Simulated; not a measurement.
# Ga2S4, r2SCAN: a self-consistent calculation at fixed positions

Program: an electronic-structure code (development build), plane waves with its own PAW datasets. The cell is a crystal's, with a point defect. It was generated, and needn't be a real material.

## Input

Lengths are in Å, energies in eV and positions fractional. Keys for the starting density, mixing and convergence are left out.

```yaml
crystal:
  lattice:
    - [0.068137, 5.605954, -0.055187]
    - [5.640009, 0.068137, 0.012393]
    - [2.842559, 2.888317, -5.241996]
  atoms:
    - { symbol: Ga, position: [0.481302, 0.487348, 0.005766] }
    - { symbol: Ga, position: [0.756485, 0.22251, 0.529094] }
    - { symbol: S, position: [0.416245, 0.406642, 0.703551] }
    - { symbol: S, position: [0.579486, 0.094939, 0.295192] }
    - { symbol: S, position: [0.858011, 0.84142, 0.749089] }
    - { symbol: S, position: [0.134872, 0.573839, 0.282703] }
kpoints:
  mp_grid: { grid: [4, 4, 4], shift: [0.0, 0.0, 0.5] }
magnetization:
  spin_polarized: false
scf:
  occupations: { method: fermi_dirac }
  lower_state_search: "off"
hamiltonian:
  pseudopotentials: { kind: paw }
  xc: r2scan
total_charge: 2
basis:
  ecutwfc: 500
```

## Result

- Free energy: -11208.2873 eV per cell, -1868.0479 eV per atom (its zero depends on the PAW datasets)
- Energy extrapolated to zero smearing: -11208.1495 eV per cell
- Valence electrons: 48
- k-points at the start of the run: 32
- Spin: not polarised

Electrons near each atom are the smooth valence density's integral over a sphere (radii in Å: Ga 1.40, S 1.32). The spheres may overlap, only waves up to 11 Å⁻¹ are summed, and the values aren't ionic charges.

| Atom | Electrons |
|---|---|
| Ga 1 | 12.00 |
| Ga 2 | 12.09 |
| S 3 | 4.93 |
| S 4 | 4.79 |
| S 5 | 4.97 |
| S 6 | 4.99 |

Long-wave Fourier components of the smooth valence density, as its integral over the cell times exp(-iG·r), in electrons:

| h k l | d, Å | Re | Im |
|---|---|---|---|
| 0 0 1 | 5.220 | -3.28 | 1.72 |
| 1 0 1 | 4.979 | -14.3 | -10.9 |
| 0 1 0 | 4.971 | -10.6 | -10.8 |
| 0 1 1 | 4.951 | -11.7 | 10.7 |
| 1 0 0 | 4.897 | -12.2 | 9.59 |
| 1 1 1 | 4.024 | -0.01 | 2.48 |
| 1 -1 0 | 3.927 | 0.48 | 2.95 |
| 1 1 2 | 3.204 | 18.9 | -11.8 |
| 1 1 0 | 3.170 | 16.7 | 13.1 |
| 1 -1 1 | 3.164 | 19.5 | 6.72 |
| 1 -1 -1 | 3.113 | 17.6 | -9.75 |
| 1 0 2 | 2.983 | -5.39 | 8.34 |
| 0 1 -1 | 2.968 | -10.5 | 8.26 |
| 0 1 2 | 2.955 | -10.4 | -8.30 |

This state isn't known to be the ground state.
